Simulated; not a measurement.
# Sb4FeS7, PBE: a self-consistent calculation at fixed positions

Program: an electronic-structure code (development build), plane waves with its own PAW datasets. The cell is a known structure type with other elements put in, then strained and with its atoms displaced. It was generated, and needn't be a real material.

## Input

Lengths are in Å, energies in eV and positions fractional. Keys for the starting density, mixing and convergence are left out.

```yaml
crystal:
  lattice:
    - [-0.02578, 3.97083, 0.119046]
    - [6.286522, -2.026871, -0.08906]
    - [2.939493, -0.362621, -11.847156]
  atoms:
    - { symbol: Sb, position: [0.11058, 0.236305, 0.081275] }
    - { symbol: Sb, position: [0.864637, 0.755323, 0.921626] }
    - { symbol: Sb, position: [0.31896, 0.643652, 0.334455] }
    - { symbol: Sb, position: [0.670759, 0.360518, 0.664981] }
    - { symbol: Fe, position: [0.010128, 0.998781, 0.499553] }
    - { symbol: S, position: [0.96837, 0.916262, 0.316339] }
    - { symbol: S, position: [0.011381, 0.06138, 0.69818] }
    - { symbol: S, position: [0.28373, 0.517073, 0.854531] }
    - { symbol: S, position: [0.747441, 0.490038, 0.14454] }
    - { symbol: S, position: [0.346389, 0.69998, 0.54445] }
    - { symbol: S, position: [0.642113, 0.28118, 0.454369] }
    - { symbol: S, position: [0.491862, 0.99886, 0.998794] }
kpoints:
  mp_grid: { grid: [5, 3, 2], shift: [0.5, 0.0, 0.5] }
magnetization:
  spin_polarized: false
scf:
  occupations: { method: fermi_dirac }
  lower_state_search: "off"
hamiltonian:
  pseudopotentials: { kind: paw }
  xc: pbe
basis:
  ecutwfc: 420
```

## Result

- Free energy: -36733.6868 eV per cell, -3061.1406 eV per atom (its zero depends on the PAW datasets)
- Energy extrapolated to zero smearing: -36733.6021 eV per cell
- Valence electrons: 118
- k-points at the start of the run: 15
- Spin: not polarised

Electrons near each atom are the smooth valence density's integral over a sphere (radii in Å: Sb 1.40, Fe 1.40, S 1.32). The spheres may overlap, only waves up to 11 Å⁻¹ are summed, and the values aren't ionic charges.

| Atom | Electrons |
|---|---|
| Sb 1 | 12.78 |
| Sb 2 | 12.83 |
| Sb 3 | 12.85 |
| Sb 4 | 12.78 |
| Fe 5 | 15.22 |
| S 6 | 5.28 |
| S 7 | 5.20 |
| S 8 | 5.18 |
| S 9 | 5.16 |
| S 10 | 5.16 |
| S 11 | 5.14 |
| S 12 | 5.22 |

Long-wave Fourier components of the smooth valence density, as its integral over the cell times exp(-iG·r), in electrons:

| h k l | d, Å | Re | Im |
|---|---|---|---|
| 0 0 1 | 11.818 | -7.37 | -0.08 |
| 0 1 0 | 6.082 | 1.48 | 1.07 |
| 0 1 1 | 6.044 | -1.45 | -0.38 |
| 0 0 2 | 5.909 | 19.4 | 0.56 |
| 0 1 -1 | 4.938 | -11.9 | 0.10 |
| 0 1 2 | 4.878 | -13.7 | 0.54 |
| 0 0 3 | 3.939 | 8.09 | -0.99 |
| 0 1 -2 | 3.798 | 49.3 | -0.28 |
| 1 0 0 | 3.772 | 16.5 | 0.20 |
| 1 -1 0 | 3.768 | 18.3 | -0.63 |
| 0 1 3 | 3.752 | -35.3 | -0.64 |
| 1 -1 -1 | 3.736 | -10.3 | 0.07 |
| 1 0 1 | 3.614 | -12.3 | 0.31 |
| 1 0 -1 | 3.573 | 16.5 | 3.26 |

This state isn't known to be the ground state.
